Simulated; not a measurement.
# Pr2Ir4, a composed functional: a self-consistent calculation at fixed positions

Program: an electronic-structure code (development build), plane waves with its own PAW datasets. The cell matches entry 1523725 of the Crystallography Open Database, at 0.974 times its volume per atom.

## Input

Lengths are in Å, energies in eV and positions fractional. Keys for the starting density, mixing and convergence are left out.

```yaml
crystal:
  lattice:
    - [0.0, 3.777445, 3.777445]
    - [3.777445, 0.0, 3.777445]
    - [3.777445, 3.777445, 0.0]
  atoms:
    - { symbol: Pr, position: [0.0, 0.0, 0.0] }
    - { symbol: Pr, position: [0.25, 0.25, 0.25] }
    - { symbol: Ir, position: [0.625, 0.625, 0.625] }
    - { symbol: Ir, position: [0.125, 0.625, 0.625] }
    - { symbol: Ir, position: [0.625, 0.625, 0.125] }
    - { symbol: Ir, position: [0.625, 0.125, 0.625] }
kpoints:
  mp_grid: { grid: [4, 4, 4], shift: [0.0, 0.0, 0.0] }
magnetization:
  spin_polarized: false
scf:
  occupations: { method: fermi_dirac }
  lower_state_search: "off"
hamiltonian:
  pseudopotentials: { kind: paw }
  xc: { exchange: { rpw86: 0.33, rpbe: 0.67 }, correlation: pbe }
basis:
  ecutwfc: 420
```

## Result

- Free energy: -61803.6098 eV per cell, -10300.6016 eV per atom (its zero depends on the PAW datasets)
- Energy extrapolated to zero smearing: -61803.2919 eV per cell
- Valence electrons: 94
- k-points at the start of the run: 8
- Spin: not polarised

Electrons near each atom are the smooth valence density's integral over a sphere (radii in Å: Pr 1.40, Ir 1.40). The spheres may overlap, only waves up to 11 Å⁻¹ are summed, and the values aren't ionic charges.

| Atom | Electrons |
|---|---|
| Pr 1 | 10.58 |
| Pr 2 | 10.58 |
| Ir 3 | 16.16 |
| Ir 4 | 16.16 |
| Ir 5 | 16.16 |
| Ir 6 | 16.16 |

Long-wave Fourier components of the smooth valence density, as its integral over the cell times exp(-iG·r), in electrons:

| h k l | d, Å | Re | Im |
|---|---|---|---|
| 1 1 1 | 4.362 | -10.0 | -10.0 |
| 0 1 0 | 4.362 | -10.0 | 10.0 |
| 1 0 0 | 4.362 | -10.0 | 10.0 |
| 0 0 1 | 4.362 | -10.0 | 10.0 |
| 1 1 2 | 2.671 | 9.09 | 0.00 |
| 1 2 1 | 2.671 | 9.09 | 0.00 |
| 1 -1 0 | 2.671 | 9.09 | 0.00 |
| 2 1 1 | 2.671 | 9.09 | 0.00 |
| 0 1 -1 | 2.671 | 9.09 | 0.00 |
| 1 0 -1 | 2.671 | 9.09 | 0.00 |
| 0 1 2 | 2.278 | 13.4 | 13.4 |
| 0 2 1 | 2.278 | 13.4 | 13.4 |
| 1 0 2 | 2.278 | 13.4 | 13.4 |
| 1 1 -1 | 2.278 | 13.4 | -13.4 |

This state isn't known to be the ground state.
